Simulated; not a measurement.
# CdNa4P2Ge, r2SCAN: a self-consistent calculation at fixed positions

Program: an electronic-structure code (development build), plane waves with its own PAW datasets. The cell is a crystal's, with a point defect. It was generated, and needn't be a real material.

## Input

Lengths are in Å, energies in eV and positions fractional. Keys for the starting density, mixing and convergence are left out.

```yaml
crystal:
  lattice:
    - [2.969302, 5.224668, 0.111309]
    - [-3.091327, 5.295119, -0.023264]
    - [-2.837582, 1.869003, 9.271465]
  atoms:
    - { symbol: Cd, position: [0.003755, 0.972761, 0.003283] }
    - { symbol: Na, position: [0.390255, 0.217201, 0.175086] }
    - { symbol: Na, position: [0.618194, 0.791162, 0.820516] }
    - { symbol: P, position: [0.097018, 0.823518, 0.271566] }
    - { symbol: P, position: [0.906891, 0.176963, 0.735948] }
    - { symbol: Na, position: [0.203766, 0.597428, 0.614655] }
    - { symbol: Na, position: [0.783653, 0.419456, 0.374738] }
    - { symbol: Ge, position: [0.82557, 0.781624, 0.156958] }
kpoints:
  mp_grid: { grid: [4, 4, 2], shift: [0.0, 0.0, 0.5] }
magnetization:
  spin_polarized: false
scf:
  occupations: { method: fermi_dirac }
  lower_state_search: "off"
hamiltonian:
  pseudopotentials: { kind: paw }
  xc: r2scan
basis:
  ecutwfc: 500
```

## Result

- Free energy: -20042.3821 eV per cell, -2505.2978 eV per atom (its zero depends on the PAW datasets)
- Energy extrapolated to zero smearing: -20042.3090 eV per cell
- Valence electrons: 80
- k-points at the start of the run: 16
- Spin: not polarised

Electrons near each atom are the smooth valence density's integral over a sphere (radii in Å: Cd 1.40, Na 1.40, P 1.39, Ge 1.40). The spheres may overlap, only waves up to 11 Å⁻¹ are summed, and the values aren't ionic charges.

| Atom | Electrons |
|---|---|
| Cd 1 | 19.00 |
| Na 2 | 8.20 |
| Na 3 | 8.09 |
| P 4 | 4.48 |
| P 5 | 4.15 |
| Na 6 | 8.10 |
| Na 7 | 8.20 |
| Ge 8 | 13.38 |

Long-wave Fourier components of the smooth valence density, as its integral over the cell times exp(-iG·r), in electrons:

| h k l | d, Å | Re | Im |
|---|---|---|---|
| 0 0 1 | 9.316 | 20.5 | -11.8 |
| 0 1 1 | 5.180 | 26.7 | 7.16 |
| 1 1 0 | 5.151 | 5.95 | 10.5 |
| 1 0 0 | 5.151 | 21.1 | 10.9 |
| 0 1 0 | 5.008 | 12.9 | 15.3 |
| 1 1 1 | 4.950 | 9.54 | 13.8 |
| 1 0 -1 | 4.795 | 5.17 | 10.1 |
| 0 0 2 | 4.658 | -3.21 | -11.5 |
| 1 0 1 | 4.267 | 16.8 | 1.51 |
| 1 1 -1 | 4.166 | -5.33 | -0.40 |
| 0 1 2 | 4.162 | 14.9 | -4.09 |
| 0 1 -1 | 3.907 | 30.3 | 8.78 |
| 1 1 2 | 3.864 | 47.4 | 7.90 |
| 1 0 -2 | 3.717 | 27.5 | -0.31 |

This state isn't known to be the ground state.
